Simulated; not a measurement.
# CdBr2, r2SCAN: a self-consistent calculation at fixed positions

Program: an electronic-structure code (development build), plane waves with its own PAW datasets. The cell is a known structure type with other elements put in, at an estimated volume, with no exact symmetry. It was generated, and needn't be a real material.

## Input

Lengths are in Å, energies in eV and positions fractional. Keys for the starting density, mixing and convergence are left out.

```yaml
crystal:
  lattice:
    - [4.09680366, 0.01219095, -0.05268332]
    - [-2.03784334, 3.51484495, 0.02752272]
    - [-0.09094669, -2.34511833, 6.65359611]
  atoms:
    - { symbol: Cd, position: [0.023113, 0.057712, 0.064566] }
    - { symbol: Br, position: [0.199072, 0.471245, 0.750455] }
    - { symbol: Br, position: [0.767683, 0.570409, 0.194937] }
kpoints:
  mp_grid: { grid: [5, 5, 3], shift: [0.0, 0.5, 0.0] }
magnetization:
  spin_polarized: false
scf:
  occupations: { method: fermi_dirac }
  lower_state_search: "off"
hamiltonian:
  pseudopotentials: { kind: paw }
  xc: r2scan
basis:
  ecutwfc: 500
```

## Result

- Free energy: -13855.3876 eV per cell, -4618.4625 eV per atom (its zero depends on the PAW datasets)
- Energy extrapolated to zero smearing: -13855.3876 eV per cell
- Valence electrons: 34
- k-points at the start of the run: 38
- Spin: not polarised

Electrons near each atom are the smooth valence density's integral over a sphere (radii in Å: Cd 1.40, Br 1.40). The spheres may overlap, only waves up to 11 Å⁻¹ are summed, and the values aren't ionic charges.

| Atom | Electrons |
|---|---|
| Cd 1 | 18.80 |
| Br 2 | 6.03 |
| Br 3 | 6.40 |

Long-wave Fourier components of the smooth valence density, as its integral over the cell times exp(-iG·r), in electrons:

| h k l | d, Å | Re | Im |
|---|---|---|---|
| 0 0 1 | 6.653 | 18.5 | -6.52 |
| 1 -1 0 | 3.491 | 15.0 | 3.32 |
| 1 0 0 | 3.482 | 16.0 | -1.95 |
| 0 1 -1 | 3.467 | 11.3 | 1.67 |
| 1 0 -1 | 3.368 | 7.47 | 4.14 |
| 0 0 2 | 3.326 | 3.84 | -12.5 |
| 0 1 0 | 3.321 | 6.86 | -4.17 |
| 1 -1 1 | 3.306 | 7.99 | -5.26 |
| 1 -1 -1 | 2.913 | 16.1 | 8.10 |
| 0 1 -2 | 2.876 | 15.4 | 3.81 |
| 1 0 1 | 2.863 | 16.1 | -5.48 |
| 1 0 -2 | 2.682 | 7.29 | 8.25 |
| 0 1 1 | 2.642 | 9.34 | -8.47 |
| 1 -1 2 | 2.616 | 8.43 | -7.87 |

This state isn't known to be the ground state.
